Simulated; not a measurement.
# RbCd2, PBE: a self-consistent calculation at fixed positions

Program: an electronic-structure code (development build), plane waves with its own PAW datasets. The cell is a known structure type with other elements put in, at an estimated volume. It was generated, and needn't be a real material.

## Input

Lengths are in Å, energies in eV and positions fractional. Keys for the starting density, mixing and convergence are left out.

```yaml
crystal:
  lattice:
    - [2.624884, 4.546427, 0.0]
    - [-2.624884, 4.546427, 0.0]
    - [0.0, 0.0, 3.692497]
  atoms:
    - { symbol: Rb, position: [0.0, 0.0, 0.0] }
    - { symbol: Cd, position: [0.3333, 0.3334, 0.5] }
    - { symbol: Cd, position: [0.6666, 0.6667, 0.5] }
kpoints:
  mp_grid: { grid: [4, 4, 5], shift: [0.0, 0.0, 0.5] }
magnetization:
  spin_polarized: false
scf:
  occupations: { method: fermi_dirac }
  lower_state_search: "off"
hamiltonian:
  pseudopotentials: { kind: paw }
  xc: pbe
basis:
  ecutwfc: 420
```

## Result

- Free energy: -19776.0908 eV per cell, -6592.0303 eV per atom (its zero depends on the PAW datasets)
- Energy extrapolated to zero smearing: -19776.0591 eV per cell
- Valence electrons: 49
- k-points at the start of the run: 21
- Spin: not polarised

Electrons near each atom are the smooth valence density's integral over a sphere (radii in Å: Rb 1.40, Cd 1.40). The spheres may overlap, only waves up to 11 Å⁻¹ are summed, and the values aren't ionic charges.

| Atom | Electrons |
|---|---|
| Rb 1 | 7.51 |
| Cd 2 | 18.71 |
| Cd 3 | 18.71 |

Long-wave Fourier components of the smooth valence density, as its integral over the cell times exp(-iG·r), in electrons:

| h k l | d, Å | Re | Im |
|---|---|---|---|
| 0 1 0 | 4.546 | -10.5 | 0.01 |
| 1 0 0 | 4.546 | -10.5 | -0.01 |
| 1 1 0 | 4.546 | -10.5 | 0.00 |
| 0 0 1 | 3.692 | -25.2 | 0.00 |
| 0 1 1 | 2.866 | 17.0 | 0.00 |
| 0 1 -1 | 2.866 | 17.0 | 0.00 |
| 1 0 1 | 2.866 | 17.0 | 0.00 |
| 1 0 -1 | 2.866 | 17.0 | 0.00 |
| 1 1 1 | 2.866 | 17.0 | 0.00 |
| 1 1 -1 | 2.866 | 17.0 | 0.00 |
| 1 -1 0 | 2.625 | 27.7 | 0.02 |
| 1 2 0 | 2.625 | 27.7 | -0.01 |
| 2 1 0 | 2.625 | 27.7 | 0.01 |
| 0 2 0 | 2.273 | -8.01 | 0.01 |

This state isn't known to be the ground state.
